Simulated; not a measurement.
# Pb2Tl4Hf2Se8, PBE: a self-consistent calculation at fixed positions

Program: an electronic-structure code (development build), plane waves with its own PAW datasets. The cell is a slab in vacuum. It was generated, and needn't be a real material.

## Input

Lengths are in Å, energies in eV and positions fractional. Keys for the starting density, mixing and convergence are left out.

```yaml
crystal:
  lattice:
    - [6.872672, 0.0, 0.0]
    - [0.222724, 8.339993, 0.0]
    - [0.0, 0.0, 23.6778914]
  atoms:
    - { symbol: Pb, position: [0.773566, 0.558729, 0.37685734] }
    - { symbol: Pb, position: [0.283919, 0.321705, 0.36806676] }
    - { symbol: Tl, position: [0.989029, 0.336087, 0.53100763] }
    - { symbol: Tl, position: [0.956126, 0.829987, 0.53367463] }
    - { symbol: Tl, position: [0.433131, 0.076161, 0.53903403] }
    - { symbol: Tl, position: [0.493581, 0.583308, 0.53366023] }
    - { symbol: Hf, position: [0.759217, 0.085288, 0.37619398] }
    - { symbol: Hf, position: [0.287705, 0.836673, 0.37499265] }
    - { symbol: Se, position: [0.109403, 0.068821, 0.43618443] }
    - { symbol: Se, position: [0.835751, 0.539728, 0.63193324] }
    - { symbol: Se, position: [0.329317, 0.347891, 0.62968646] }
    - { symbol: Se, position: [0.609497, 0.867293, 0.44368218] }
    - { symbol: Se, position: [0.635493, 0.298895, 0.4395563] }
    - { symbol: Se, position: [0.282576, 0.79351, 0.62356541] }
    - { symbol: Se, position: [0.784646, 0.111053, 0.62566817] }
    - { symbol: Se, position: [0.14008, 0.615708, 0.43978843] }
kpoints:
  mp_grid: { grid: [3, 2, 1], shift: [0.5, 0.5, 0.0] }
magnetization:
  spin_polarized: false
scf:
  occupations: { method: fermi_dirac }
hamiltonian:
  pseudopotentials: { kind: paw }
  xc: pbe
basis:
  ecutwfc: 420
efield:
  axis: 3
  dipole_correction: true
```

## Result

- Free energy: -144781.7619 eV per cell, -9048.8601 eV per atom (its zero depends on the PAW datasets)
- Energy extrapolated to zero smearing: -144781.4340 eV per cell
- Valence electrons: 260
- k-points at the start of the run: 3
- Spin: not polarised

Electrons near each atom are the smooth valence density's integral over a sphere (radii in Å: Pb 1.40, Tl 1.40, Hf 1.40, Se 1.40). The spheres may overlap, only waves up to 11 Å⁻¹ are summed, and the values aren't ionic charges.

| Atom | Electrons |
|---|---|
| Pb 1 | 11.89 |
| Pb 2 | 11.88 |
| Tl 3 | 11.17 |
| Tl 4 | 11.16 |
| Tl 5 | 11.17 |
| Tl 6 | 11.16 |
| Hf 7 | 23.83 |
| Hf 8 | 23.73 |
| Se 9 | 15.00 |
| Se 10 | 14.56 |
| Se 11 | 14.58 |
| Se 12 | 15.01 |
| Se 13 | 15.09 |
| Se 14 | 14.64 |
| Se 15 | 14.59 |
| Se 16 | 14.96 |

Long-wave Fourier components of the smooth valence density, as its integral over the cell times exp(-iG·r), in electrons:

| h k l | d, Å | Re | Im |
|---|---|---|---|
| 0 0 1 | 23.678 | -209 | -22.8 |
| 0 0 2 | 11.839 | 87.4 | 36.6 |
| 0 1 0 | 8.340 | 16.4 | -1.06 |
| 0 0 3 | 7.893 | 34.2 | -37.6 |
| 0 1 1 | 7.866 | -10.6 | -20.1 |
| 0 1 -1 | 7.866 | -17.3 | 19.5 |
| 1 0 0 | 6.870 | -4.09 | -1.05 |
| 0 1 2 | 6.818 | 2.57 | 31.3 |
| 0 1 -2 | 6.818 | 12.0 | -24.9 |
| 1 0 1 | 6.598 | 2.76 | 4.06 |
| 1 0 -1 | 6.598 | 2.97 | -2.85 |
| 1 0 2 | 5.942 | -1.15 | -3.90 |
| 1 0 -2 | 5.942 | 1.12 | 4.59 |
| 0 0 4 | 5.920 | -94.4 | 27.7 |

This state isn't known to be the ground state.
